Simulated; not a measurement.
# Pb2Ti2O6, r2SCAN: a self-consistent calculation at fixed positions

Program: an electronic-structure code (development build), plane waves with its own PAW datasets. The cell matches entry 9011192 of the Crystallography Open Database, at 0.975 times its volume per atom.

## Input

Lengths are in Å, energies in eV and positions fractional. Keys for the starting density, mixing and convergence are left out.

```yaml
crystal:
  lattice:
    - [3.87225327, 3.87225327, 0.0]
    - [3.87225327, -3.87225327, 0.0]
    - [0.0, 0.0, 4.12114842]
  atoms:
    - { symbol: Pb, position: [0.0, 0.0, 0.0] }
    - { symbol: Pb, position: [0.5, 0.5, 0.0] }
    - { symbol: Ti, position: [0.0, 0.5, 0.539] }
    - { symbol: Ti, position: [0.5, 0.0, 0.539] }
    - { symbol: O, position: [0.0, 0.5, 0.114] }
    - { symbol: O, position: [0.5, 0.0, 0.114] }
    - { symbol: O, position: [0.25, 0.25, 0.617] }
    - { symbol: O, position: [0.75, 0.75, 0.617] }
    - { symbol: O, position: [0.25, 0.75, 0.617] }
    - { symbol: O, position: [0.75, 0.25, 0.617] }
kpoints:
  mp_grid: { grid: [4, 4, 5], shift: [0.5, 0.5, 0.0] }
magnetization:
  spin_polarized: true
scf:
  occupations: { method: methfessel_paxton, width: 0.1047 }
hamiltonian:
  pseudopotentials: { kind: paw }
  xc: r2scan
basis:
  ecutwfc: 500
```

## Result

- Free energy: -32271.7289 eV per cell, -3227.1729 eV per atom (its zero depends on the PAW datasets)
- Energy extrapolated to zero smearing: -32271.7289 eV per cell
- Valence electrons: 88
- k-points at the start of the run: 9
- Spin: collinear, with every site's spin moment under 0.01 μB

Electrons near each atom are the smooth valence density's integral over a sphere (radii in Å: Pb 1.40, Ti 1.40, O 0.95). The spheres may overlap, only waves up to 11 Å⁻¹ are summed, and the values aren't ionic charges.

| Atom | Electrons |
|---|---|
| Pb 1 | 11.85 |
| Pb 2 | 11.85 |
| Ti 3 | 12.14 |
| Ti 4 | 12.14 |
| O 5 | 5.75 |
| O 6 | 5.75 |
| O 7 | 5.76 |
| O 8 | 5.76 |
| O 9 | 5.76 |
| O 10 | 5.76 |

Long-wave Fourier components of the smooth valence density, as its integral over the cell times exp(-iG·r), in electrons:

| h k l | d, Å | Re | Im |
|---|---|---|---|
| 0 0 1 | 4.121 | -5.40 | 11.2 |
| 1 1 0 | 3.872 | -8.65 | 0.00 |
| 1 -1 0 | 3.872 | -8.65 | 0.00 |
| 1 1 1 | 2.822 | 20.7 | 2.36 |
| 1 1 -1 | 2.822 | 20.7 | -2.36 |
| 1 -1 1 | 2.822 | 20.7 | 2.36 |
| 1 -1 -1 | 2.822 | 20.7 | -2.36 |
| 0 2 0 | 2.738 | 18.3 | 0.00 |
| 2 0 0 | 2.738 | 18.3 | 0.00 |
| 0 2 1 | 2.281 | 15.9 | -11.8 |
| 0 2 -1 | 2.281 | 15.9 | 11.8 |
| 2 0 1 | 2.281 | 15.9 | -11.8 |
| 2 0 -1 | 2.281 | 15.9 | 11.8 |
| 0 0 2 | 2.061 | 19.9 | -23.7 |

This state isn't known to be the ground state.
